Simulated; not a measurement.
# PdSe, a composed functional: a self-consistent calculation at fixed positions

Program: an electronic-structure code (development build), plane waves with its own PAW datasets. The cell is a known structure type with other elements put in, then strained and with its atoms displaced. It was generated, and needn't be a real material.

## Input

Lengths are in Å, energies in eV and positions fractional. Keys for the starting density, mixing and convergence are left out.

```yaml
crystal:
  lattice:
    - [3.504903, 0.032941, -0.003148]
    - [0.032941, 3.474956, 0.00965]
    - [-0.003148, 0.00965, 3.428175]
  atoms:
    - { symbol: Pd, position: [0.950841, 0.910508, 0.008669] }
    - { symbol: Se, position: [0.564031, 0.494109, 0.618944] }
kpoints:
  mp_grid: { grid: [5, 5, 5], shift: [0.5, 0.5, 0.0] }
magnetization:
  spin_polarized: false
scf:
  occupations: { method: fermi_dirac }
  lower_state_search: "off"
hamiltonian:
  pseudopotentials: { kind: paw }
  xc: { exchange: r2scan, correlation: pbesol }
basis:
  ecutwfc: 500
```

## Result

- Free energy: -12477.7402 eV per cell, -6238.8701 eV per atom (its zero depends on the PAW datasets)
- Energy extrapolated to zero smearing: -12477.7199 eV per cell
- Valence electrons: 34
- k-points at the start of the run: 63
- Spin: not polarised

Electrons near each atom are the smooth valence density's integral over a sphere (radii in Å: Pd 1.40, Se 1.40). The spheres may overlap, only waves up to 11 Å⁻¹ are summed, and the values aren't ionic charges.

| Atom | Electrons |
|---|---|
| Pd 1 | 17.08 |
| Se 2 | 14.90 |

Long-wave Fourier components of the smooth valence density, as the integral over the cell of the density times exp(-iG·r), in electrons:

| h k l | d, Å | Re | Im |
|---|---|---|---|
| 1 0 0 | 3.504 | 1.42 | 8.62 |
| 0 1 0 | 3.474 | -0.91 | 6.47 |
| 0 0 1 | 3.428 | 4.17 | 7.32 |
| 1 1 0 | 2.491 | 15.2 | 4.24 |
| 1 0 -1 | 2.453 | 17.8 | 6.58 |
| 1 0 1 | 2.448 | 13.2 | -5.99 |
| 0 1 1 | 2.447 | 15.5 | -1.30 |
| 1 -1 0 | 2.444 | 17.7 | -6.36 |
| 0 1 -1 | 2.433 | 14.4 | 12.1 |
| 1 1 1 | 2.018 | 1.69 | 12.5 |
| 1 1 -1 | 2.013 | -2.73 | 3.11 |
| 1 -1 -1 | 1.995 | -0.09 | -3.82 |
| 1 -1 1 | 1.985 | 4.13 | 4.91 |
| 2 0 0 | 1.752 | 9.52 | -1.37 |

This state isn't known to be the ground state.
